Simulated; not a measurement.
# O6BiV2, BLYP: a self-consistent calculation at fixed positions

Program: an electronic-structure code (development build), plane waves with its own PAW datasets. The cell is a known structure type with other elements put in, at an estimated volume. It was generated, and needn't be a real material.

## Input

Lengths are in Å, energies in eV and positions fractional. Keys for the starting density, mixing and convergence are left out.

```yaml
crystal:
  lattice:
    - [0.0, 3.70773654, 0.0]
    - [4.86276659, -1.85386776, 0.0]
    - [2.71715303, 0.0, -6.72519736]
  atoms:
    - { symbol: O, position: [0.306, 0.612, 0.5623] }
    - { symbol: O, position: [0.694, 0.388, 0.4377] }
    - { symbol: Bi, position: [0.0, 0.0, 0.0] }
    - { symbol: V, position: [0.188, 0.376, 0.3603] }
    - { symbol: V, position: [0.812, 0.624, 0.6397] }
    - { symbol: O, position: [0.331, 0.662, 0.1265] }
    - { symbol: O, position: [0.669, 0.338, 0.8735] }
    - { symbol: O, position: [0.027, 0.054, 0.3024] }
    - { symbol: O, position: [0.973, 0.946, 0.6976] }
kpoints:
  mp_grid: { grid: [5, 4, 3], shift: [0.0, 0.5, 0.5] }
magnetization:
  spin_polarized: false
scf:
  occupations: { method: fermi_dirac }
  lower_state_search: "off"
hamiltonian:
  pseudopotentials: { kind: paw }
  xc: blyp
basis:
  ecutwfc: 420
```

## Result

- Free energy: -21683.4701 eV per cell, -2409.2745 eV per atom (its zero depends on the PAW datasets)
- Energy extrapolated to zero smearing: -21683.3702 eV per cell
- Valence electrons: 77
- k-points at the start of the run: 30
- Spin: not polarised

Electrons near each atom are the smooth valence density's integral over a sphere (radii in Å: O 0.95, Bi 1.40, V 1.40). The spheres may overlap, only waves up to 11 Å⁻¹ are summed, and the values aren't ionic charges.

| Atom | Electrons |
|---|---|
| O 1 | 5.68 |
| O 2 | 5.68 |
| Bi 3 | 12.56 |
| V 4 | 13.45 |
| V 5 | 13.45 |
| O 6 | 5.69 |
| O 7 | 5.69 |
| O 8 | 5.66 |
| O 9 | 5.66 |

Long-wave Fourier components of the smooth valence density, as its integral over the cell times exp(-iG·r), in electrons:

| h k l | d, Å | Re | Im |
|---|---|---|---|
| 0 0 1 | 6.725 | -8.34 | 0.00 |
| 0 1 1 | 4.633 | 9.82 | 0.00 |
| 0 1 0 | 4.509 | -7.41 | 0.00 |
| 1 0 0 | 3.429 | 17.0 | 0.00 |
| 1 -1 0 | 3.429 | 17.0 | 0.00 |
| 0 1 2 | 3.367 | 25.3 | 0.00 |
| 0 0 2 | 3.363 | 4.40 | 0.00 |
| 1 -1 -1 | 3.248 | -15.1 | 0.00 |
| 1 0 1 | 3.248 | -15.1 | 0.00 |
| 0 1 -1 | 3.227 | 25.3 | 0.00 |
| 1 0 -1 | 2.893 | 15.9 | 0.00 |
| 1 -1 1 | 2.893 | 15.9 | 0.00 |
| 1 0 2 | 2.593 | -0.86 | 0.00 |
| 1 -1 -2 | 2.593 | -0.86 | 0.00 |

This state isn't known to be the ground state.
